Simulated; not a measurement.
# Ba2Ti2O6, PBE +U: a self-consistent calculation at fixed positions

Program: an electronic-structure code (development build), plane waves with its own PAW datasets. The cell matches entry 9014074 of the Crystallography Open Database, at 0.997 times its volume per atom.

## Input

Lengths are in Å, energies in eV and positions fractional. Keys for the starting density, mixing and convergence are left out.

```yaml
crystal:
  lattice:
    - [4.01061784, 4.00048747, 0.0]
    - [3.99037708, -4.00048747, 0.0]
    - [0.01012038, 0.0101004, 4.00046749]
  atoms:
    - { symbol: Ba, position: [0.0, 0.0, 0.0] }
    - { symbol: Ba, position: [0.5, 0.5, 0.0] }
    - { symbol: Ti, position: [0.487, 0.0, 0.487] }
    - { symbol: Ti, position: [0.987, 0.5, 0.487] }
    - { symbol: O, position: [0.0092, 0.5, 0.0189] }
    - { symbol: O, position: [0.5092, 0.0, 0.0189] }
    - { symbol: O, position: [0.26405, 0.75485, 0.5092] }
    - { symbol: O, position: [0.76405, 0.25485, 0.5092] }
    - { symbol: O, position: [0.26405, 0.24515, 0.5092] }
    - { symbol: O, position: [0.76405, 0.74515, 0.5092] }
kpoints:
  mp_grid: { grid: [3, 3, 5], shift: [0.0, 0.5, 0.5] }
magnetization:
  spin_polarized: true
scf:
  occupations: { method: fermi_dirac, width: 0.0571 }
hamiltonian:
  pseudopotentials: { kind: paw }
  xc: pbe
  hubbard:
    projectors: all-electron-ortho-atomic
    sites: [{ species: Ti, l: d, u_eff: 2.81 }]
basis:
  ecutwfc: 420
```

## Result

- Free energy: -20314.1847 eV per cell, -2031.4185 eV per atom (its zero depends on the PAW datasets)
- Energy extrapolated to zero smearing: -20314.1847 eV per cell
- Valence electrons: 80
- k-points at the start of the run: 16
- Spin: collinear, with every site's spin moment under 0.01 μB

Electrons near each atom are the smooth valence density's integral over a sphere (radii in Å: Ba 1.40, Ti 1.40, O 0.95). The spheres may overlap, only waves up to 11 Å⁻¹ are summed, and the values aren't ionic charges.

| Atom | Electrons |
|---|---|
| Ba 1 | 7.46 |
| Ba 2 | 7.46 |
| Ti 3 | 11.88 |
| Ti 4 | 11.88 |
| O 5 | 5.73 |
| O 6 | 5.73 |
| O 7 | 5.73 |
| O 8 | 5.73 |
| O 9 | 5.73 |
| O 10 | 5.73 |

Long-wave Fourier components of the smooth valence density, as its integral over the cell times exp(-iG·r), in electrons:

| h k l | d, Å | Re | Im |
|---|---|---|---|
| 1 1 0 | 4.000 | -17.0 | -1.48 |
| 1 -1 0 | 4.000 | -17.0 | -1.48 |
| 0 0 1 | 4.000 | -17.0 | -1.48 |
| 2 0 0 | 2.832 | 11.1 | 4.38 |
| 1 1 1 | 2.832 | 11.1 | 4.38 |
| 1 -1 1 | 2.832 | 11.1 | 4.38 |
| 0 2 0 | 2.825 | 11.0 | 0.00 |
| 1 1 -1 | 2.825 | 11.0 | 0.00 |
| 1 -1 -1 | 2.825 | 11.0 | 0.00 |
| 2 0 1 | 2.316 | 13.9 | -7.97 |
| 0 2 1 | 2.308 | 14.1 | -2.67 |
| 0 2 -1 | 2.308 | 14.1 | 2.67 |
| 2 0 -1 | 2.308 | 14.1 | -2.67 |
| 2 2 0 | 2.000 | 29.3 | -1.35 |

This state isn't known to be the ground state.
